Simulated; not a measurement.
# CoMo2B2, a composed functional: a self-consistent calculation at fixed positions

Program: an electronic-structure code (development build), plane waves with its own PAW datasets. The cell is a known structure type with other elements put in, then strained and with its atoms displaced. It was generated, and needn't be a real material.

## Input

Lengths are in Å, energies in eV and positions fractional. Keys for the starting density, mixing and convergence are left out.

```yaml
crystal:
  lattice:
    - [0.067619, 0.013052, 3.188461]
    - [3.623762, -2.368067, 1.66006]
    - [3.524897, 2.319515, -1.509726]
  atoms:
    - { symbol: Co, position: [0.002788, 0.982249, 0.994755] }
    - { symbol: Mo, position: [0.499427, 0.725152, 0.692017] }
    - { symbol: Mo, position: [0.535949, 0.29123, 0.301144] }
    - { symbol: B, position: [0.810882, 0.697206, 0.304418] }
    - { symbol: B, position: [0.196514, 0.294191, 0.702442] }
kpoints:
  mp_grid: { grid: [7, 5, 5], shift: [0.5, 0.0, 0.5] }
magnetization:
  spin_polarized: false
scf:
  occupations: { method: fermi_dirac, width: 0.049 }
  lower_state_search: "off"
hamiltonian:
  pseudopotentials: { kind: paw }
  xc: { exchange: r2scan, correlation: pbesol }
basis:
  ecutwfc: 500
```

## Result

- Free energy: -15401.3305 eV per cell, -3080.2661 eV per atom (its zero depends on the PAW datasets)
- Energy extrapolated to zero smearing: -15401.3173 eV per cell
- Valence electrons: 51
- k-points at the start of the run: 88
- Spin: not polarised

Electrons near each atom are the smooth valence density's integral over a sphere (radii in Å: Co 1.39, Mo 1.40, B 1.15). The spheres may overlap, only waves up to 11 Å⁻¹ are summed, and the values aren't ionic charges.

| Atom | Electrons |
|---|---|
| Co 1 | 17.46 |
| Mo 2 | 12.86 |
| Mo 3 | 12.83 |
| B 4 | 3.15 |
| B 5 | 3.11 |

Long-wave Fourier components of the smooth valence density, as its integral over the cell times exp(-iG·r), in electrons:

| h k l | d, Å | Re | Im |
|---|---|---|---|
| 0 1 0 | 3.951 | 8.96 | 1.76 |
| 0 0 1 | 3.902 | 6.43 | 0.35 |
| 0 1 1 | 3.572 | 1.64 | 2.47 |
| 1 1 0 | 2.957 | 14.5 | 0.38 |
| 1 0 -1 | 2.865 | 13.0 | -1.07 |
| 1 0 0 | 2.648 | -0.51 | 1.26 |
| 1 1 -1 | 2.627 | -0.62 | 3.17 |
| 0 1 -1 | 2.350 | 20.6 | -0.03 |
| 1 2 0 | 2.161 | 18.6 | 0.29 |
| 1 1 1 | 2.156 | 18.2 | 0.21 |
| 0 2 1 | 2.136 | 16.1 | 2.02 |
| 0 1 2 | 2.112 | 16.9 | 1.71 |
| 1 -1 -1 | 2.100 | 18.7 | -2.29 |
| 1 0 -2 | 2.075 | 17.7 | -1.98 |

This state isn't known to be the ground state.
